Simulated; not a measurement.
# Pb2F2Br2, LDA: a self-consistent calculation at fixed positions

Program: an electronic-structure code (development build), plane waves with its own PAW datasets. The cell is a slab in vacuum. It was generated, and needn't be a real material.

## Input

Lengths are in Å, energies in eV and positions fractional. Keys for the starting density, mixing and convergence are left out.

```yaml
crystal:
  lattice:
    - [4.164839, 0.0, 0.0]
    - [-0.172491, 7.525434, 0.0]
    - [0.0, 0.0, 21.18967019]
  atoms:
    - { symbol: Pb, position: [0.524301, 0.198234, 0.43938163] }
    - { symbol: Pb, position: [0.03132, 0.802165, 0.53533126] }
    - { symbol: F, position: [0.987776, 0.022552, 0.45540585] }
    - { symbol: F, position: [0.550133, 0.006102, 0.56061837] }
    - { symbol: Br, position: [0.498571, 0.6378, 0.45094423] }
    - { symbol: Br, position: [0.054002, 0.387054, 0.54192242] }
kpoints:
  mp_grid: { grid: [4, 3, 1], shift: [0.5, 0.0, 0.0] }
magnetization:
  spin_polarized: false
scf:
  occupations: { method: fermi_dirac }
hamiltonian:
  pseudopotentials: { kind: paw }
  xc: lda
basis:
  ecutwfc: 420
efield:
  axis: 3
  dipole_correction: true
  amplitude: 0.115
```

## Result

- Free energy: -30181.1932 eV per cell, -5030.1989 eV per atom (its zero depends on the PAW datasets)
- Energy extrapolated to zero smearing: -30181.1930 eV per cell
- Valence electrons: 56
- k-points at the start of the run: 6
- Spin: not polarised

Electrons near each atom are the smooth valence density's integral over a sphere (radii in Å: Pb 1.40, F 0.96, Br 1.40). The spheres may overlap, only waves up to 11 Å⁻¹ are summed, and the values aren't ionic charges.

| Atom | Electrons |
|---|---|
| Pb 1 | 11.69 |
| Pb 2 | 11.75 |
| F 3 | 6.63 |
| F 4 | 6.57 |
| Br 5 | 6.03 |
| Br 6 | 5.96 |

Long-wave Fourier components of the smooth valence density, as the integral over the cell of the density times exp(-iG·r), in electrons:

| h k l | d, Å | Re | Im |
|---|---|---|---|
| 0 0 1 | 21.190 | -52.6 | -1.65 |
| 0 0 2 | 10.595 | 43.2 | 2.73 |
| 0 1 0 | 7.525 | 12.7 | -0.51 |
| 0 1 1 | 7.091 | -16.2 | 0.18 |
| 0 1 -1 | 7.091 | -7.65 | -0.13 |
| 0 0 3 | 7.063 | -29.8 | -2.90 |
| 0 1 2 | 6.135 | 17.5 | 1.07 |
| 0 1 -2 | 6.135 | 1.79 | 1.51 |
| 0 0 4 | 5.297 | 15.0 | 2.16 |
| 0 1 3 | 5.150 | -16.5 | -2.91 |
| 0 1 -3 | 5.150 | 3.97 | -3.17 |
| 0 1 4 | 4.332 | 13.5 | 4.87 |
| 0 1 -4 | 4.332 | -8.85 | 4.57 |
| 0 0 5 | 4.238 | -1.38 | -0.81 |

This state isn't known to be the ground state.
